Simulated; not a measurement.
# Mg2Sn2Ni4, a composed functional: a self-consistent calculation at fixed positions

Program: an electronic-structure code (development build), plane waves with its own PAW datasets. The cell is strained, with displaced atoms. It was generated, and needn't be a real material.

## Input

Lengths are in Å, energies in eV and positions fractional. Keys for the starting density, mixing and convergence are left out.

```yaml
crystal:
  lattice:
    - [-2.951051, -0.041451, 2.990583]
    - [3.026444, 0.015365, 3.065976]
    - [0.056816, 5.99215, -0.026086]
  atoms:
    - { symbol: Mg, position: [0.944276, 0.016313, 0.507786] }
    - { symbol: Mg, position: [0.493543, 0.477459, 0.021717] }
    - { symbol: Sn, position: [0.021352, 0.992187, 0.002296] }
    - { symbol: Sn, position: [0.504374, 0.494703, 0.488756] }
    - { symbol: Ni, position: [0.993252, 0.498321, 0.267675] }
    - { symbol: Ni, position: [0.503524, 0.963226, 0.731487] }
    - { symbol: Ni, position: [0.94422, 0.550641, 0.740603] }
    - { symbol: Ni, position: [0.504951, 0.977928, 0.258502] }
kpoints:
  mp_grid: { grid: [4, 4, 3], shift: [0.0, 0.0, 0.0] }
magnetization:
  spin_polarized: false
scf:
  occupations: { method: fermi_dirac }
  lower_state_search: "off"
hamiltonian:
  pseudopotentials: { kind: paw }
  xc:
    exchange: { pbe: { weight: 1.0, kappa: 1.091, mu: 0.149 } }
    correlation: pbe
basis:
  ecutwfc: 420
```

## Result

- Free energy: -39009.9058 eV per cell, -4876.2382 eV per atom (its zero depends on the PAW datasets)
- Energy extrapolated to zero smearing: -39009.8303 eV per cell
- Valence electrons: 120
- k-points at the start of the run: 26
- Spin: not polarised

Electrons near each atom are the smooth valence density's integral over a sphere (radii in Å: Mg 1.40, Sn 1.40, Ni 1.38). The spheres may overlap, only waves up to 11 Å⁻¹ are summed, and the values aren't ionic charges.

| Atom | Electrons |
|---|---|
| Mg 1 | 9.60 |
| Mg 2 | 9.42 |
| Sn 3 | 12.58 |
| Sn 4 | 12.80 |
| Ni 5 | 17.92 |
| Ni 6 | 17.86 |
| Ni 7 | 17.92 |
| Ni 8 | 17.92 |

Long-wave Fourier components of the smooth valence density, as its integral over the cell times exp(-iG·r), in electrons:

| h k l | d, Å | Re | Im |
|---|---|---|---|
| 0 0 1 | 5.991 | -5.73 | -1.81 |
| 0 1 0 | 4.308 | 0.26 | 8.65 |
| 1 0 0 | 4.200 | -1.52 | 8.23 |
| 0 1 1 | 3.510 | -2.81 | 2.00 |
| 0 1 -1 | 3.485 | 9.49 | -2.54 |
| 1 0 -1 | 3.472 | 8.05 | -6.00 |
| 1 0 1 | 3.408 | -0.94 | -3.63 |
| 1 1 0 | 3.027 | -24.1 | -3.09 |
| 0 0 2 | 2.996 | -23.6 | -2.02 |
| 1 -1 0 | 2.988 | -21.3 | -2.75 |
| 1 1 -1 | 2.712 | 3.30 | 0.35 |
| 1 -1 -1 | 2.694 | -1.62 | -6.32 |
| 1 1 1 | 2.692 | 5.46 | -1.66 |
| 1 -1 1 | 2.653 | 10.9 | -2.70 |

This state isn't known to be the ground state.
